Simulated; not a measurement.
# Th2Cl8, r2SCAN: a self-consistent calculation at fixed positions

Program: an electronic-structure code (development build), plane waves with its own PAW datasets. The cell matches entry 4031205 of the Crystallography Open Database, at 0.965 times its volume per atom.

## Input

Lengths are in Å, energies in eV and positions fractional. Keys for the starting density, mixing and convergence are left out.

```yaml
crystal:
  lattice:
    - [-4.19535144, 4.19535144, 3.69730477]
    - [4.19535144, -4.19535144, 3.69730477]
    - [4.19535144, 4.19535144, -3.69730477]
  atoms:
    - { symbol: Th, position: [0.125, 0.875, 0.25] }
    - { symbol: Th, position: [0.875, 0.125, 0.75] }
    - { symbol: Cl, position: [0.356, 0.795, 0.561] }
    - { symbol: Cl, position: [0.795, 0.734, 0.439] }
    - { symbol: Cl, position: [0.734, 0.795, 0.939] }
    - { symbol: Cl, position: [0.795, 0.356, 0.061] }
    - { symbol: Cl, position: [0.644, 0.205, 0.439] }
    - { symbol: Cl, position: [0.205, 0.644, 0.939] }
    - { symbol: Cl, position: [0.266, 0.205, 0.061] }
    - { symbol: Cl, position: [0.205, 0.266, 0.561] }
kpoints:
  mp_grid: { grid: [3, 3, 3], shift: [0.0, 0.0, 0.0] }
magnetization:
  spin_polarized: false
scf:
  occupations: { method: fermi_dirac, width: 0.0496 }
  lower_state_search: "off"
hamiltonian:
  pseudopotentials: { kind: paw }
  xc: r2scan
basis:
  ecutwfc: 500
```

## Result

- Free energy: -35182.1951 eV per cell, -3518.2195 eV per atom (its zero depends on the PAW datasets)
- Energy extrapolated to zero smearing: -35182.1951 eV per cell
- Valence electrons: 80
- k-points at the start of the run: 6
- Spin: not polarised

Electrons near each atom are the smooth valence density's integral over a sphere (radii in Å: Th 1.40, Cl 1.28). The spheres may overlap, only waves up to 11 Å⁻¹ are summed, and the values aren't ionic charges.

| Atom | Electrons |
|---|---|
| Th 1 | 8.45 |
| Th 2 | 8.45 |
| Cl 3 | 6.29 |
| Cl 4 | 6.29 |
| Cl 5 | 6.29 |
| Cl 6 | 6.29 |
| Cl 7 | 6.29 |
| Cl 8 | 6.29 |
| Cl 9 | 6.29 |
| Cl 10 | 6.29 |

Long-wave Fourier components of the smooth valence density, as its integral over the cell times exp(-iG·r), in electrons:

| h k l | d, Å | Re | Im |
|---|---|---|---|
| 0 1 0 | 5.548 | 9.55 | 0.00 |
| 0 1 -1 | 5.548 | -9.55 | 0.00 |
| 1 0 0 | 5.548 | 9.55 | 0.00 |
| 1 0 -1 | 5.548 | 9.55 | 0.00 |
| 1 -1 1 | 4.195 | -17.8 | 0.00 |
| 1 -1 -1 | 4.195 | 17.8 | 0.00 |
| 0 1 1 | 3.346 | -2.56 | 0.00 |
| 0 1 -2 | 3.346 | 2.56 | 0.00 |
| 1 0 1 | 3.346 | 2.56 | 0.00 |
| 1 0 -2 | 3.346 | 2.56 | 0.00 |
| 1 -2 0 | 3.346 | 2.56 | 0.00 |
| 1 -2 1 | 3.346 | 2.56 | 0.00 |
| 2 -1 0 | 3.346 | 2.56 | 0.00 |
| 2 -1 -1 | 3.346 | -2.56 | 0.00 |

This state isn't known to be the ground state.
